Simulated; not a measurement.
# IHgO2, a composed functional: a self-consistent calculation at fixed positions

Program: an electronic-structure code (development build), plane waves with its own PAW datasets. The cell is a known structure type with other elements put in, then strained and with its atoms displaced. It was generated, and needn't be a real material.

## Input

Lengths are in Å, energies in eV and positions fractional. Keys for the starting density, mixing and convergence are left out.

```yaml
crystal:
  lattice:
    - [3.155071, 1.891761, 0.009185]
    - [3.142623, -1.870367, -0.002931]
    - [0.13096, -0.020153, -6.374739]
  atoms:
    - { symbol: I, position: [0.988859, 0.031639, 0.979917] }
    - { symbol: Hg, position: [0.535611, 0.519096, 0.525467] }
    - { symbol: O, position: [0.349995, 0.359679, 0.198782] }
    - { symbol: O, position: [0.662807, 0.581561, 0.795784] }
kpoints:
  mp_grid: { grid: [3, 3, 2], shift: [0, 0, 0] }
magnetization:
  spin_polarized: false
scf:
  occupations: { method: fermi_dirac }
hamiltonian:
  pseudopotentials: { kind: paw }
  xc: { exchange: pbesol, correlation: pbesol, exx: { coeff: 0.27 } }
basis:
  ecutwfc: 420
```

## Result

The hybrid ran on the mesh above. Its free energy and density were then corrected to a 6×6×3 mesh, by adding the change that a PBEsol run showed between the two meshes.

- Free energy: -22290.2424 eV per cell, -5572.5606 eV per atom (its zero depends on the PAW datasets)
- Valence electrons: 49
- k-points at the start of the run: 10
- Spin: not polarised

Electrons near each atom are the smooth valence density's integral over a sphere (radii in Å: I 1.40, Hg 1.40, O 0.95). The spheres may overlap, only waves up to 11 Å⁻¹ are summed, and the values aren't ionic charges.

| Atom | Electrons |
|---|---|
| I 1 | 14.85 |
| Hg 2 | 18.80 |
| O 3 | 5.40 |
| O 4 | 5.71 |

Long-wave Fourier components of the smooth valence density, as its integral over the cell times exp(-iG·r), in electrons:

| h k l | d, Å | Re | Im |
|---|---|---|---|
| 0 0 1 | 6.375 | 0.57 | 4.65 |
| 1 0 0 | 3.239 | -7.37 | 3.85 |
| 0 1 0 | 3.220 | -9.60 | -1.78 |
| 0 0 2 | 3.187 | 14.9 | -1.71 |
| 1 1 0 | 3.148 | 21.4 | -5.77 |
| 1 0 1 | 2.893 | 12.5 | -2.42 |
| 0 1 1 | 2.892 | 14.1 | -5.45 |
| 1 0 -1 | 2.882 | 27.1 | -1.64 |
| 0 1 -1 | 2.856 | 24.4 | -2.01 |
| 1 1 1 | 2.845 | 6.60 | 6.99 |
| 1 1 -1 | 2.801 | -10.6 | -1.28 |
| 0 1 2 | 2.283 | 0.74 | 4.81 |
| 1 0 2 | 2.277 | -1.02 | 7.24 |
| 1 0 -2 | 2.267 | 4.52 | -2.80 |

This state isn't known to be the ground state.
